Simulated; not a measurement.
# Lu2Fe4O8, r2SCAN: a self-consistent calculation at fixed positions

Program: an electronic-structure code (development build), plane waves with its own PAW datasets. The cell is a slab in vacuum. It was generated, and needn't be a real material.

## Input

Lengths are in Å, energies in eV and positions fractional. Keys for the starting density, mixing and convergence are left out.

```yaml
crystal:
  lattice:
    - [3.450781, 0.0, 0.0]
    - [-1.796609, -8.35043, 0.0]
    - [0.0, 0.0, 22.73525052]
  atoms:
    - { symbol: Lu, position: [0.863561, 0.999098, 0.40061225] }
    - { symbol: Lu, position: [0.322482, 0.051895, 0.53653958] }
    - { symbol: Fe, position: [0.23296, 0.638919, 0.37386876] }
    - { symbol: Fe, position: [0.673307, 0.700077, 0.50842098] }
    - { symbol: Fe, position: [0.550931, 0.368716, 0.43353617] }
    - { symbol: Fe, position: [0.021732, 0.42189, 0.56020045] }
    - { symbol: O, position: [0.059067, 0.388177, 0.38086994] }
    - { symbol: O, position: [0.536275, 0.439991, 0.51693571] }
    - { symbol: O, position: [0.67689, 0.640505, 0.42369364] }
    - { symbol: O, position: [0.151805, 0.681664, 0.54878769] }
    - { symbol: O, position: [0.717437, 0.921496, 0.49533168] }
    - { symbol: O, position: [0.30166, 0.965919, 0.62613124] }
    - { symbol: O, position: [0.390278, 0.147471, 0.44285997] }
    - { symbol: O, position: [0.866236, 0.18134, 0.57114238] }
kpoints:
  mp_grid: { grid: [5, 2, 1], shift: [0.5, 0.0, 0.0] }
magnetization:
  spin_polarized: false
scf:
  occupations: { method: fermi_dirac }
  lower_state_search: "off"
hamiltonian:
  pseudopotentials: { kind: paw }
  xc: r2scan
efield:
  axis: 3
  dipole_correction: true
basis:
  ecutwfc: 500
```

## Result

- Free energy: -51969.4946 eV per cell, -3712.1068 eV per atom (its zero depends on the PAW datasets)
- Energy extrapolated to zero smearing: -51969.1712 eV per cell
- Valence electrons: 162
- k-points at the start of the run: 6
- Spin: not polarised

Electrons near each atom are the smooth valence density's integral over a sphere (radii in Å: Lu 1.40, Fe 1.40, O 0.95). The spheres may overlap, only waves up to 11 Å⁻¹ are summed, and the values aren't ionic charges.

| Atom | Electrons |
|---|---|
| Lu 1 | 22.72 |
| Lu 2 | 23.16 |
| Fe 3 | 15.37 |
| Fe 4 | 16.02 |
| Fe 5 | 15.74 |
| Fe 6 | 15.48 |
| O 7 | 5.52 |
| O 8 | 5.65 |
| O 9 | 5.62 |
| O 10 | 5.57 |
| O 11 | 5.77 |
| O 12 | 5.31 |
| O 13 | 5.75 |
| O 14 | 5.64 |

Long-wave Fourier components of the smooth valence density, as its integral over the cell times exp(-iG·r), in electrons:

| h k l | d, Å | Re | Im |
|---|---|---|---|
| 0 0 1 | 22.735 | -143 | -19.6 |
| 0 0 2 | 11.368 | 94.3 | 26.6 |
| 0 1 0 | 8.350 | 8.58 | -1.64 |
| 0 1 1 | 7.838 | -2.39 | 7.49 |
| 0 1 -1 | 7.838 | -13.1 | -1.90 |
| 0 0 3 | 7.578 | -37.6 | -15.9 |
| 0 1 2 | 6.730 | -1.82 | -10.2 |
| 0 1 -2 | 6.730 | 12.7 | 0.89 |
| 0 0 4 | 5.684 | -5.97 | -8.10 |
| 0 1 3 | 5.612 | 2.29 | 5.68 |
| 0 1 -3 | 5.612 | -7.01 | 1.81 |
| 0 1 4 | 4.699 | 0.22 | 5.13 |
| 0 1 -4 | 4.699 | -1.12 | -0.53 |
| 0 0 5 | 4.547 | 25.4 | 34.5 |

This state isn't known to be the ground state.
